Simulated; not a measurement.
# O7Mg2Ir2Os, a composed functional: a self-consistent calculation at fixed positions

Program: an electronic-structure code (development build), plane waves with its own PAW datasets. The cell is a crystal's, with a point defect. It was generated, and needn't be a real material.

## Input

Lengths are in Å, energies in eV and positions fractional. Keys for the starting density, mixing and convergence are left out.

```yaml
crystal:
  lattice:
    - [3.334524, 4.402415, -0.029818]
    - [3.320189, -4.391179, 0.051094]
    - [1.110685, 0.044647, -4.524782]
  atoms:
    - { symbol: O, position: [0.004204, 0.000943, 0.996197] }
    - { symbol: O, position: [0.383744, 0.075105, 0.312146] }
    - { symbol: O, position: [0.923118, 0.608715, 0.697683] }
    - { symbol: O, position: [0.609764, 0.92105, 0.708528] }
    - { symbol: O, position: [0.080904, 0.388232, 0.29765] }
    - { symbol: Mg, position: [0.305741, 0.690759, 0.497029] }
    - { symbol: Mg, position: [0.695034, 0.29318, 0.498087] }
    - { symbol: Ir, position: [0.21416, 0.218482, 0.110628] }
    - { symbol: Ir, position: [0.78237, 0.770499, 0.904276] }
    - { symbol: O, position: [0.407313, 0.401105, 0.787989] }
    - { symbol: O, position: [0.608711, 0.611388, 0.200291] }
    - { symbol: Os, position: [0.663874, 0.185136, 0.012925] }
kpoints:
  mp_grid: { grid: [4, 4, 4], shift: [0.5, 0.5, 0.0] }
magnetization:
  spin_polarized: false
scf:
  occupations: { method: methfessel_paxton, width: 0.0343 }
  lower_state_search: "off"
hamiltonian:
  pseudopotentials: { kind: paw }
  xc:
    exchange: { pbe: { weight: 1.0, kappa: 0.483, mu: 0.156 } }
    correlation: pbesol
basis:
  ecutwfc: 420
```

## Result

- Free energy: -42721.4541 eV per cell, -3560.1212 eV per atom (its zero depends on the PAW datasets)
- Energy extrapolated to zero smearing: -42721.4541 eV per cell
- Valence electrons: 112
- k-points at the start of the run: 32
- Spin: not polarised

Electrons near each atom are the smooth valence density's integral over a sphere (radii in Å: O 0.95, Mg 1.40, Ir 1.40, Os 1.40). The spheres may overlap, only waves up to 11 Å⁻¹ are summed, and the values aren't ionic charges.

| Atom | Electrons |
|---|---|
| O 1 | 6.36 |
| O 2 | 6.12 |
| O 3 | 6.01 |
| O 4 | 5.91 |
| O 5 | 6.08 |
| Mg 6 | 9.30 |
| Mg 7 | 9.88 |
| Ir 8 | 19.32 |
| Ir 9 | 19.58 |
| O 10 | 5.90 |
| O 11 | 6.18 |
| Os 12 | 15.63 |

Long-wave Fourier components of the smooth valence density, as its integral over the cell times exp(-iG·r), in electrons:

| h k l | d, Å | Re | Im |
|---|---|---|---|
| 0 1 0 | 5.213 | 2.25 | -11.9 |
| 1 0 0 | 5.207 | -8.87 | 11.4 |
| 0 0 1 | 4.528 | 17.8 | -1.81 |
| 1 -1 0 | 4.396 | 8.46 | -1.67 |
| 1 0 1 | 3.816 | -12.0 | 10.4 |
| 0 1 1 | 3.768 | -4.54 | -9.68 |
| 1 1 0 | 3.234 | -10.1 | 7.30 |
| 1 -1 1 | 3.184 | 28.3 | -1.68 |
| 0 1 -1 | 3.151 | 30.2 | -6.53 |
| 1 -1 -1 | 3.125 | 26.1 | -1.88 |
| 1 0 -1 | 3.121 | 21.3 | 9.60 |
| 1 1 1 | 2.985 | -28.2 | 6.38 |
| 1 -2 0 | 2.671 | 7.13 | -9.29 |
| 2 -1 0 | 2.668 | 16.5 | -7.11 |

This state isn't known to be the ground state.
